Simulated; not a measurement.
# Mg8Ni4Si4S, PBE: a self-consistent calculation at fixed positions

Program: an electronic-structure code (development build), plane waves with its own PAW datasets. The cell is a crystal's, with a point defect. It was generated, and needn't be a real material.

## Input

Lengths are in Å, energies in eV and positions fractional. Keys for the starting density, mixing and convergence are left out.

```yaml
crystal:
  lattice:
    - [6.532244, 3.702558, 0.042011]
    - [-2.179165, 3.705589, -0.10651]
    - [2.325654, 3.543207, 8.649274]
  atoms:
    - { symbol: Mg, position: [0.380048, 0.740632, 0.563795] }
    - { symbol: Mg, position: [0.853305, 0.191715, 0.562607] }
    - { symbol: Mg, position: [0.29084, 0.021262, 0.073134] }
    - { symbol: Mg, position: [0.775677, 0.486225, 0.069879] }
    - { symbol: Mg, position: [0.23387, 0.5338, 0.901189] }
    - { symbol: Mg, position: [0.699774, 0.052542, 0.94934] }
    - { symbol: Mg, position: [0.100366, 0.765675, 0.437445] }
    - { symbol: Mg, position: [0.638439, 0.31418, 0.431658] }
    - { symbol: Ni, position: [0.046671, 0.310669, 0.227847] }
    - { symbol: Ni, position: [0.558691, 0.924221, 0.226482] }
    - { symbol: Ni, position: [0.460967, 0.133022, 0.737128] }
    - { symbol: Ni, position: [0.940341, 0.647038, 0.770618] }
    - { symbol: Si, position: [0.347392, 0.356705, 0.274277] }
    - { symbol: Si, position: [0.907525, 0.92579, 0.21518] }
    - { symbol: Si, position: [0.148653, 0.171237, 0.774846] }
    - { symbol: Si, position: [0.636726, 0.607343, 0.771246] }
    - { symbol: S, position: [0.562468, 0.50107, 0.970691] }
kpoints:
  mp_grid: { grid: [3, 4, 2], shift: [0.0, 0.0, 0.0] }
magnetization:
  spin_polarized: false
scf:
  occupations: { method: gaussian, width: 0.0237 }
  lower_state_search: "off"
hamiltonian:
  pseudopotentials: { kind: paw }
  xc: pbe
basis:
  ecutwfc: 420
```

## Result

- Free energy: -42190.4949 eV per cell, -2481.7938 eV per atom (its zero depends on the PAW datasets)
- Energy extrapolated to zero smearing: -42190.4939 eV per cell
- Valence electrons: 174
- k-points at the start of the run: 14
- Spin: not polarised

Electrons near each atom are the smooth valence density's integral over a sphere (radii in Å: Mg 1.40, Ni 1.38, Si 1.40, S 1.32). The spheres may overlap, only waves up to 11 Å⁻¹ are summed, and the values aren't ionic charges.

| Atom | Electrons |
|---|---|
| Mg 1 | 8.93 |
| Mg 2 | 9.00 |
| Mg 3 | 9.18 |
| Mg 4 | 9.40 |
| Mg 5 | 9.19 |
| Mg 6 | 9.49 |
| Mg 7 | 8.95 |
| Mg 8 | 9.01 |
| Ni 9 | 17.92 |
| Ni 10 | 17.62 |
| Ni 11 | 17.76 |
| Ni 12 | 17.62 |
| Si 13 | 3.19 |
| Si 14 | 3.57 |
| Si 15 | 3.29 |
| Si 16 | 4.36 |
| S 17 | 6.18 |

Long-wave Fourier components of the smooth valence density, as its integral over the cell times exp(-iG·r), in electrons:

| h k l | d, Å | Re | Im |
|---|---|---|---|
| 0 0 1 | 8.673 | 11.3 | 1.20 |
| 1 0 1 | 6.917 | -2.52 | -1.08 |
| 1 0 0 | 6.863 | -6.75 | 6.67 |
| 1 0 2 | 4.605 | -3.85 | 10.1 |
| 1 0 -1 | 4.558 | -3.97 | 5.54 |
| 0 0 2 | 4.337 | -23.2 | -4.91 |
| 0 1 0 | 4.217 | 4.88 | -9.34 |
| 0 1 1 | 4.122 | -12.9 | -11.0 |
| 2 0 1 | 3.754 | -53.2 | -5.98 |
| 1 -1 0 | 3.753 | -38.4 | -5.35 |
| 1 1 1 | 3.703 | -56.5 | -3.02 |
| 0 1 -1 | 3.532 | 5.89 | 6.58 |
| 1 -1 1 | 3.507 | 38.1 | -0.68 |
| 2 0 2 | 3.458 | -32.9 | -4.85 |

This state isn't known to be the ground state.
